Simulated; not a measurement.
# Ca6P2Au8, a composed functional: a self-consistent calculation at fixed positions

Program: an electronic-structure code (development build), plane waves with its own PAW datasets. The cell is a slab in vacuum. It was generated, and needn't be a real material.

## Input

Lengths are in Å, energies in eV and positions fractional. Keys for the starting density, mixing and convergence are left out.

```yaml
crystal:
  lattice:
    - [7.16823, 0.0, 0.0]
    - [-0.017196, 7.538028, 0.0]
    - [0.0, 0.0, 23.17987555]
  atoms:
    - { symbol: Ca, position: [0.462915, 0.466496, 0.63315967] }
    - { symbol: Ca, position: [0.982038, 0.579637, 0.47522222] }
    - { symbol: Ca, position: [0.979519, 0.079741, 0.47676897] }
    - { symbol: Ca, position: [0.468505, 0.970764, 0.63013988] }
    - { symbol: Ca, position: [0.947095, 0.045097, 0.6333026] }
    - { symbol: Ca, position: [0.483357, 0.520655, 0.47788615] }
    - { symbol: P, position: [0.964809, 0.561405, 0.63158508] }
    - { symbol: P, position: [0.479365, 0.026918, 0.47572326] }
    - { symbol: Au, position: [0.339569, 0.172597, 0.41806528] }
    - { symbol: Au, position: [0.672851, 0.855757, 0.43629758] }
    - { symbol: Au, position: [0.618341, 0.200095, 0.53373858] }
    - { symbol: Au, position: [0.298164, 0.876704, 0.53019067] }
    - { symbol: Au, position: [0.13977, 0.362601, 0.57725759] }
    - { symbol: Au, position: [0.782873, 0.71056, 0.58475438] }
    - { symbol: Au, position: [0.82642, 0.341766, 0.38229208] }
    - { symbol: Au, position: [0.190829, 0.659823, 0.3666974] }
kpoints:
  mp_grid: { grid: [3, 3, 1], shift: [0.0, 0.0, 0.0] }
magnetization:
  spin_polarized: false
scf:
  occupations: { method: fermi_dirac }
  lower_state_search: "off"
hamiltonian:
  pseudopotentials: { kind: paw }
  xc: { exchange: b88, correlation: lda }
efield:
  axis: 3
  dipole_correction: true
basis:
  ecutwfc: 420
```

## Result

- Free energy: -118875.4700 eV per cell, -7429.7169 eV per atom (its zero depends on the PAW datasets)
- Energy extrapolated to zero smearing: -118875.2967 eV per cell
- Valence electrons: 222
- k-points at the start of the run: 5
- Spin: not polarised

Electrons near each atom are the smooth valence density's integral over a sphere (radii in Å: Ca 1.40, P 1.39, Au 1.40). The spheres may overlap, only waves up to 11 Å⁻¹ are summed, and the values aren't ionic charges.

| Atom | Electrons |
|---|---|
| Ca 1 | 8.40 |
| Ca 2 | 8.43 |
| Ca 3 | 8.43 |
| Ca 4 | 8.46 |
| Ca 5 | 8.36 |
| Ca 6 | 8.39 |
| P 7 | 5.10 |
| P 8 | 6.73 |
| Au 9 | 18.12 |
| Au 10 | 18.08 |
| Au 11 | 18.13 |
| Au 12 | 18.11 |
| Au 13 | 17.96 |
| Au 14 | 18.17 |
| Au 15 | 17.72 |
| Au 16 | 17.70 |

Long-wave Fourier components of the smooth valence density, as its integral over the cell times exp(-iG·r), in electrons:

| h k l | d, Å | Re | Im |
|---|---|---|---|
| 0 0 1 | 23.180 | -187 | 2.82 |
| 0 0 2 | 11.590 | 104 | -3.40 |
| 0 0 3 | 7.727 | -15.7 | 2.41 |
| 0 1 0 | 7.538 | 2.05 | -2.93 |
| 0 1 1 | 7.168 | -7.36 | 8.39 |
| 0 1 -1 | 7.168 | -4.60 | -1.68 |
| 1 0 0 | 7.168 | -6.29 | -0.56 |
| 1 0 1 | 6.848 | 4.12 | -3.73 |
| 1 0 -1 | 6.848 | 13.2 | 2.51 |
| 0 1 2 | 6.319 | 18.2 | -7.22 |
| 0 1 -2 | 6.319 | 11.5 | -0.14 |
| 1 0 2 | 6.096 | -9.42 | 4.28 |
| 1 0 -2 | 6.096 | -18.4 | 1.09 |
| 0 0 4 | 5.795 | -37.3 | -2.22 |

This state isn't known to be the ground state.
